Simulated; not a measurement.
# Mo2Ta2N2, PBE: a self-consistent calculation at fixed positions

Program: an electronic-structure code (development build), plane waves with its own PAW datasets. The cell matches entry 1525430 of the Crystallography Open Database, at 1.035 times its volume per atom.

## Input

Lengths are in Å, energies in eV and positions fractional. Keys for the starting density, mixing and convergence are left out.

```yaml
crystal:
  lattice:
    - [3.116252, 0.0, 0.0]
    - [0.0, 3.116252, 0.0]
    - [0.0, 0.0, 7.889245]
  atoms:
    - { symbol: Mo, position: [0.0, 0.5, 0.9] }
    - { symbol: Mo, position: [0.5, 0.0, 0.1] }
    - { symbol: Ta, position: [0.0, 0.5, 0.335] }
    - { symbol: Ta, position: [0.5, 0.0, 0.665] }
    - { symbol: "N", position: [0.0, 0.5, 0.617] }
    - { symbol: "N", position: [0.5, 0.0, 0.383] }
kpoints:
  mp_grid: { grid: [6, 6, 3], shift: [0.5, 0.5, 0.0] }
magnetization:
  spin_polarized: false
scf:
  occupations: { method: gaussian, width: 0.0107 }
  lower_state_search: "off"
hamiltonian:
  pseudopotentials: { kind: paw }
  xc: pbe
basis:
  ecutwfc: 420
```

## Result

- Free energy: -30548.9732 eV per cell, -5091.4955 eV per atom (its zero depends on the PAW datasets)
- Energy extrapolated to zero smearing: -30548.9730 eV per cell
- Valence electrons: 64
- k-points at the start of the run: 12
- Spin: not polarised

Electrons near each atom are the smooth valence density's integral over a sphere (radii in Å: Mo 1.40, Ta 1.40, N 1.02). The spheres may overlap, only waves up to 11 Å⁻¹ are summed, and the values aren't ionic charges.

| Atom | Electrons |
|---|---|
| Mo 1 | 12.88 |
| Mo 2 | 12.88 |
| Ta 3 | 11.42 |
| Ta 4 | 11.42 |
| N 5 | 5.04 |
| N 6 | 5.04 |

Long-wave Fourier components of the smooth valence density, as its integral over the cell times exp(-iG·r), in electrons:

| h k l | d, Å | Re | Im |
|---|---|---|---|
| 0 0 1 | 7.889 | 1.88 | 0.00 |
| 0 0 2 | 3.945 | -1.37 | 0.00 |
| 0 1 1 | 2.898 | 0.00 | -2.28 |
| 0 1 -1 | 2.898 | 0.00 | 2.28 |
| 1 0 1 | 2.898 | 0.00 | 2.28 |
| 1 0 -1 | 2.898 | 0.00 | -2.28 |
| 0 0 3 | 2.630 | 10.3 | 0.00 |
| 0 1 2 | 2.445 | 0.00 | -14.5 |
| 0 1 -2 | 2.445 | 0.00 | 14.5 |
| 1 0 2 | 2.445 | 0.00 | 14.5 |
| 1 0 -2 | 2.445 | 0.00 | -14.5 |
| 1 1 0 | 2.204 | -23.3 | 0.00 |
| 1 -1 0 | 2.204 | -23.3 | 0.00 |
| 1 1 1 | 2.122 | -0.35 | 0.00 |

This state isn't known to be the ground state.
